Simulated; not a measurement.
# Sm2Pt5, PBE: a self-consistent calculation at fixed positions

Program: an electronic-structure code (development build), plane waves with its own PAW datasets. The cell is a crystal's, with a point defect. It was generated, and needn't be a real material.

## Input

Lengths are in Å, energies in eV and positions fractional. Keys for the starting density, mixing and convergence are left out.

```yaml
crystal:
  lattice:
    - [7.851525, -0.07985, -0.007316]
    - [-0.039925, 3.908105, -0.009485]
    - [-0.003658, -0.009485, 3.912792]
  atoms:
    - { symbol: Sm, position: [0.008495, 0.005349, 0.976654] }
    - { symbol: Sm, position: [0.530659, 0.003842, 0.972944] }
    - { symbol: Pt, position: [0.975037, 0.485511, 0.505725] }
    - { symbol: Pt, position: [0.510552, 0.494676, 0.497625] }
    - { symbol: Pt, position: [0.241868, 0.984932, 0.505775] }
    - { symbol: Pt, position: [0.762117, 0.988324, 0.510039] }
    - { symbol: Pt, position: [0.245841, 0.508391, 0.012686] }
kpoints:
  mp_grid: { grid: [3, 5, 5], shift: [0.0, 0.5, 0.0] }
magnetization:
  spin_polarized: true
scf:
  occupations: { method: fermi_dirac, width: 0.0264 }
hamiltonian:
  pseudopotentials: { kind: paw }
  xc: pbe
basis:
  ecutwfc: 420
```

## Result

- Free energy: -79106.1328 eV per cell, -11300.8761 eV per atom (its zero depends on the PAW datasets)
- Energy extrapolated to zero smearing: -79106.1112 eV per cell
- Valence electrons: 122
- k-points at the start of the run: 38
- Spin: collinear
- Total spin moment of the cell: about 10.1 μB

Electrons near each atom are the smooth valence density's integral over a sphere (radii in Å: Sm 1.40, Pt 1.40). The spheres may overlap, only waves up to 11 Å⁻¹ are summed, and the values aren't ionic charges. The spin moments are the program's own, from other spheres that don't overlap.

| Atom | Electrons | Spin moment, μB |
|---|---|---|
| Sm 1 | 14.36 | 5.07 |
| Sm 2 | 14.17 | 5.13 |
| Pt 3 | 17.28 | -0.10 |
| Pt 4 | 17.18 | -0.10 |
| Pt 5 | 17.23 | -0.07 |
| Pt 6 | 17.34 | -0.10 |
| Pt 7 | 17.22 | -0.10 |

Long-wave Fourier components of the smooth valence density, as its integral over the cell times exp(-iG·r), in electrons:

| h k l | d, Å | Re | Im |
|---|---|---|---|
| 1 0 0 | 7.850 | 2.63 | -11.0 |
| 2 0 0 | 3.925 | 7.12 | -2.98 |
| 0 0 1 | 3.913 | -18.3 | 4.00 |
| 0 1 0 | 3.908 | 8.36 | 0.63 |
| 1 -1 0 | 3.527 | 0.45 | 11.6 |
| 1 0 -1 | 3.505 | 0.74 | -14.2 |
| 1 0 1 | 3.499 | -2.49 | -13.2 |
| 1 1 0 | 3.470 | 2.72 | 10.1 |
| 2 -1 0 | 2.798 | -14.1 | -0.77 |
| 2 0 -1 | 2.774 | 5.18 | -9.04 |
| 0 1 -1 | 2.772 | 5.76 | -4.48 |
| 2 0 1 | 2.768 | 5.96 | -4.15 |
| 0 1 1 | 2.758 | 5.85 | 3.76 |
| 2 1 0 | 2.741 | -13.5 | -8.38 |

This state isn't known to be the ground state. An open f shell has many self-consistent states, and a run often ends in a higher one.
